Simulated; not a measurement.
# KRu2In8Fe, a composed functional: a self-consistent calculation at fixed positions

Program: an electronic-structure code (development build), plane waves with its own PAW datasets. The cell is a crystal's, with a point defect. It was generated, and needn't be a real material.

## Input

Lengths are in Å, energies in eV and positions fractional. Keys for the starting density, mixing and convergence are left out.

```yaml
crystal:
  lattice:
    - [4.489906, 7.764068, 0.004045]
    - [-4.520077, 7.781487, 0.073212]
    - [-0.03333, 0.021494, 4.352747]
  atoms:
    - { symbol: K, position: [0.018682, 0.005589, 0.013455] }
    - { symbol: Ru, position: [0.327227, 0.331989, 0.019832] }
    - { symbol: Ru, position: [0.649226, 0.679038, 0.014245] }
    - { symbol: In, position: [0.191539, 0.204488, 0.502095] }
    - { symbol: In, position: [0.803971, 0.392941, 0.5262] }
    - { symbol: In, position: [0.583637, 0.204445, 0.514035] }
    - { symbol: Fe, position: [0.795482, 0.789942, 0.491278] }
    - { symbol: In, position: [0.197225, 0.589409, 0.563903] }
    - { symbol: In, position: [0.407676, 0.791255, 0.496094] }
    - { symbol: In, position: [0.009122, 0.501709, 0.993494] }
    - { symbol: In, position: [0.502909, 0.498604, 0.977968] }
    - { symbol: In, position: [0.507423, 0.994489, 0.000303] }
kpoints:
  mp_grid: { grid: [3, 3, 4], shift: [0.5, 0.5, 0.5] }
magnetization:
  spin_polarized: false
scf:
  occupations: { method: methfessel_paxton, width: 0.0991 }
  lower_state_search: "off"
hamiltonian:
  pseudopotentials: { kind: paw }
  xc: { exchange: r2scan, correlation: pbe }
basis:
  ecutwfc: 500
```

## Result

- Free energy: -62696.5201 eV per cell, -5224.7100 eV per atom (its zero depends on the PAW datasets)
- Energy extrapolated to zero smearing: -62696.5183 eV per cell
- Valence electrons: 161
- k-points at the start of the run: 18
- Spin: not polarised

Electrons near each atom are the smooth valence density's integral over a sphere (radii in Å: K 1.40, Ru 1.40, In 1.40, Fe 1.40). The spheres may overlap, only waves up to 11 Å⁻¹ are summed, and the values aren't ionic charges.

| Atom | Electrons |
|---|---|
| K 1 | 7.82 |
| Ru 2 | 15.22 |
| Ru 3 | 15.13 |
| In 4 | 11.40 |
| In 5 | 11.36 |
| In 6 | 11.37 |
| Fe 7 | 15.00 |
| In 8 | 11.41 |
| In 9 | 11.40 |
| In 10 | 11.56 |
| In 11 | 11.57 |
| In 12 | 11.58 |

Long-wave Fourier components of the smooth valence density, as its integral over the cell times exp(-iG·r), in electrons:

| h k l | d, Å | Re | Im |
|---|---|---|---|
| 0 1 0 | 7.807 | -23.3 | 2.98 |
| 1 0 0 | 7.782 | -23.3 | 0.90 |
| 1 1 0 | 7.772 | -28.1 | 0.20 |
| 1 -1 0 | 4.505 | 14.7 | 4.31 |
| 1 2 0 | 4.499 | 8.72 | -6.42 |
| 2 1 0 | 4.484 | 8.51 | -2.03 |
| 0 0 1 | 4.352 | -0.73 | 3.91 |
| 0 2 0 | 3.904 | -8.76 | 2.63 |
| 2 0 0 | 3.891 | -0.79 | -3.77 |
| 2 2 0 | 3.886 | -0.69 | -9.79 |
| 0 1 1 | 3.831 | -9.90 | -7.25 |
| 1 1 1 | 3.813 | -9.05 | 1.92 |
| 1 0 -1 | 3.812 | -14.3 | -6.41 |
| 1 0 1 | 3.785 | -10.9 | -4.53 |

This state isn't known to be the ground state.
